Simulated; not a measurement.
# N2Ti2I2, PBEsol: a self-consistent calculation at fixed positions

Program: an electronic-structure code (development build), plane waves with its own PAW datasets. The cell matches entry 1537488 of the Crystallography Open Database, at 1.025 times its volume per atom.

## Input

Lengths are in Å, energies in eV and positions fractional. Keys for the starting density, mixing and convergence are left out.

```yaml
crystal:
  lattice:
    - [3.973672, 0.0, 0.0]
    - [0.0, 3.54414, 0.0]
    - [0.0, 0.0, 9.029239]
  atoms:
    - { symbol: "N", position: [0.0, 0.0, 0.97] }
    - { symbol: "N", position: [0.5, 0.5, 0.03] }
    - { symbol: Ti, position: [0.0, 0.5, 0.08] }
    - { symbol: Ti, position: [0.5, 0.0, 0.92] }
    - { symbol: I, position: [0.0, 0.0, 0.315] }
    - { symbol: I, position: [0.5, 0.5, 0.685] }
kpoints:
  mp_grid: { grid: [5, 5, 2], shift: [0.0, 0.5, 0.0] }
magnetization:
  spin_polarized: false
scf:
  occupations: { method: fermi_dirac }
  lower_state_search: "off"
hamiltonian:
  pseudopotentials: { kind: paw }
  xc: pbesol
basis:
  ecutwfc: 420
```

## Result

- Free energy: -20576.7368 eV per cell, -3429.4561 eV per atom (its zero depends on the PAW datasets)
- Energy extrapolated to zero smearing: -20576.7357 eV per cell
- Valence electrons: 68
- k-points at the start of the run: 18
- Spin: not polarised

Electrons near each atom are the smooth valence density's integral over a sphere (radii in Å: N 1.02, Ti 1.40, I 1.40). The spheres may overlap, only waves up to 11 Å⁻¹ are summed, and the values aren't ionic charges.

| Atom | Electrons |
|---|---|
| N 1 | 4.94 |
| N 2 | 4.94 |
| Ti 3 | 11.45 |
| Ti 4 | 11.45 |
| I 5 | 15.14 |
| I 6 | 15.14 |

Long-wave Fourier components of the smooth valence density, as its integral over the cell times exp(-iG·r), in electrons:

| h k l | d, Å | Re | Im |
|---|---|---|---|
| 0 0 1 | 9.029 | 16.4 | 0.00 |
| 0 0 2 | 4.515 | -0.30 | 0.00 |
| 1 0 1 | 3.637 | 0.00 | -27.9 |
| 1 0 -1 | 3.637 | 0.00 | 27.9 |
| 0 1 1 | 3.299 | 0.00 | -11.3 |
| 0 1 -1 | 3.299 | 0.00 | 11.3 |
| 0 0 3 | 3.010 | 25.8 | 0.00 |
| 1 0 2 | 2.983 | 0.00 | 4.97 |
| 1 0 -2 | 2.983 | 0.00 | -4.97 |
| 0 1 2 | 2.788 | 0.00 | 27.6 |
| 0 1 -2 | 2.788 | 0.00 | -27.6 |
| 1 1 0 | 2.645 | 11.2 | 0.00 |
| 1 -1 0 | 2.645 | 11.2 | 0.00 |
| 1 1 1 | 2.538 | -12.0 | 0.00 |

This state isn't known to be the ground state.
